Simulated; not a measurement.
# Sr2Cu2O4, r2SCAN: a self-consistent calculation at fixed positions

Program: an electronic-structure code (development build), plane waves with its own PAW datasets. The cell matches entry 2002258 of the Crystallography Open Database, at 1.032 times its volume per atom.

## Input

Lengths are in Å, energies in eV and positions fractional. Keys for the starting density, mixing and convergence are left out.

```yaml
crystal:
  lattice:
    - [1.80148176, 8.24992742, 0.0]
    - [1.80148176, -8.24992742, 0.0]
    - [0.0, 0.0, -3.96275455]
  atoms:
    - { symbol: Sr, position: [0.3314, 0.6686, 0.75] }
    - { symbol: Sr, position: [0.6686, 0.3314, 0.25] }
    - { symbol: Cu, position: [0.061, 0.939, 0.75] }
    - { symbol: Cu, position: [0.939, 0.061, 0.25] }
    - { symbol: O, position: [0.945, 0.055, 0.75] }
    - { symbol: O, position: [0.055, 0.945, 0.25] }
    - { symbol: O, position: [0.178, 0.822, 0.75] }
    - { symbol: O, position: [0.822, 0.178, 0.25] }
kpoints:
  mp_grid: { grid: [5, 5, 5], shift: [0.0, 0.0, 0.5] }
magnetization:
  spin_polarized: false
scf:
  occupations: { method: fermi_dirac, width: 0.06 }
  lower_state_search: "off"
hamiltonian:
  pseudopotentials: { kind: paw }
  xc: r2scan
basis:
  ecutwfc: 500
```

## Result

- Free energy: -22651.9281 eV per cell, -2831.4910 eV per atom (its zero depends on the PAW datasets)
- Energy extrapolated to zero smearing: -22651.9107 eV per cell
- Valence electrons: 82
- k-points at the start of the run: 27
- Spin: not polarised

Electrons near each atom are the smooth valence density's integral over a sphere (radii in Å: Sr 1.40, Cu 1.40, O 0.95). The spheres may overlap, only waves up to 11 Å⁻¹ are summed, and the values aren't ionic charges.

| Atom | Electrons |
|---|---|
| Sr 1 | 8.10 |
| Sr 2 | 8.10 |
| Cu 3 | 19.10 |
| Cu 4 | 19.10 |
| O 5 | 5.69 |
| O 6 | 5.69 |
| O 7 | 5.66 |
| O 8 | 5.66 |

Long-wave Fourier components of the smooth valence density, as its integral over the cell times exp(-iG·r), in electrons:

| h k l | d, Å | Re | Im |
|---|---|---|---|
| 1 -1 0 | 8.250 | 18.8 | 0.00 |
| 2 -2 0 | 4.125 | -5.13 | 0.00 |
| 1 -1 1 | 3.572 | 13.5 | 0.00 |
| 1 -1 -1 | 3.572 | -13.5 | 0.00 |
| 0 1 0 | 3.520 | 36.8 | 0.00 |
| 1 0 0 | 3.520 | 36.8 | 0.00 |
| 1 -2 0 | 3.014 | 16.8 | 0.00 |
| 2 -1 0 | 3.014 | 16.8 | 0.00 |
| 2 -2 1 | 2.858 | 18.8 | 0.00 |
| 2 -2 -1 | 2.858 | -18.8 | 0.00 |
| 3 -3 0 | 2.750 | -6.43 | 0.00 |
| 0 1 1 | 2.632 | -21.7 | 0.00 |
| 0 1 -1 | 2.632 | 21.7 | 0.00 |
| 1 0 1 | 2.632 | 21.7 | 0.00 |

This state isn't known to be the ground state.
